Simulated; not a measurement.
# ScF6Rb2Re, PBE0: a self-consistent calculation at fixed positions

Program: an electronic-structure code (development build), plane waves with its own PAW datasets. The cell is a known structure type with other elements put in, at an estimated volume. It was generated, and needn't be a real material.

## Input

Lengths are in Å, energies in eV and positions fractional. Keys for the starting density, mixing and convergence are left out.

```yaml
crystal:
  lattice:
    - [0.0, 4.320387, 4.320387]
    - [4.320387, 0.0, 4.320387]
    - [4.320387, 4.320387, 0.0]
  atoms:
    - { symbol: Sc, position: [0.0, 0.0, 0.0] }
    - { symbol: F, position: [0.78, 0.22, 0.22] }
    - { symbol: F, position: [0.22, 0.78, 0.22] }
    - { symbol: F, position: [0.22, 0.78, 0.78] }
    - { symbol: F, position: [0.78, 0.22, 0.78] }
    - { symbol: F, position: [0.22, 0.22, 0.78] }
    - { symbol: F, position: [0.78, 0.78, 0.22] }
    - { symbol: Rb, position: [0.25, 0.25, 0.25] }
    - { symbol: Rb, position: [0.75, 0.75, 0.75] }
    - { symbol: Re, position: [0.5, 0.5, 0.5] }
kpoints:
  mp_grid: { grid: [2, 2, 2], shift: [0, 0, 0] }
magnetization:
  spin_polarized: false
scf:
  occupations: { method: fermi_dirac }
hamiltonian:
  pseudopotentials: { kind: paw }
  xc: pbe0
basis:
  ecutwfc: 420
```

## Result

The hybrid ran on the mesh above. Its free energy and density were then corrected to a 4×4×4 mesh, by adding the change that a PBE run showed between the two meshes.

- Free energy: -24397.6542 eV per cell, -2439.7654 eV per atom (its zero depends on the PAW datasets)
- Valence electrons: 86
- k-points at the start of the run: 3
- Spin: not polarised

Electrons near each atom are the smooth valence density's integral over a sphere (radii in Å: Sc 1.40, F 0.96, Rb 1.40, Re 1.40). The spheres may overlap, only waves up to 11 Å⁻¹ are summed, and the values aren't ionic charges.

| Atom | Electrons |
|---|---|
| Sc 1 | 11.15 |
| F 2 | 6.79 |
| F 3 | 6.79 |
| F 4 | 6.79 |
| F 5 | 6.79 |
| F 6 | 6.79 |
| F 7 | 6.79 |
| Rb 8 | 7.46 |
| Rb 9 | 7.46 |
| Re 10 | 13.23 |

Long-wave Fourier components of the smooth valence density, as its integral over the cell times exp(-iG·r), in electrons:

| h k l | d, Å | Re | Im |
|---|---|---|---|
| 0 0 1 | 4.989 | 3.94 | 0.00 |
| 0 1 0 | 4.989 | 3.94 | 0.00 |
| 1 0 0 | 4.989 | 3.94 | 0.00 |
| 1 1 1 | 4.989 | 3.94 | 0.00 |
| 0 1 1 | 4.320 | 20.6 | 0.00 |
| 1 0 1 | 4.320 | 20.6 | 0.00 |
| 1 1 0 | 4.320 | 20.6 | 0.00 |
| 0 1 -1 | 3.055 | 13.8 | 0.00 |
| 1 0 -1 | 3.055 | 13.8 | 0.00 |
| 1 1 2 | 3.055 | 13.8 | 0.00 |
| 1 2 1 | 3.055 | 13.8 | 0.00 |
| 1 -1 0 | 3.055 | 13.8 | 0.00 |
| 2 1 1 | 3.055 | 13.8 | 0.00 |
| 0 1 2 | 2.605 | -3.16 | 0.00 |

This state isn't known to be the ground state.
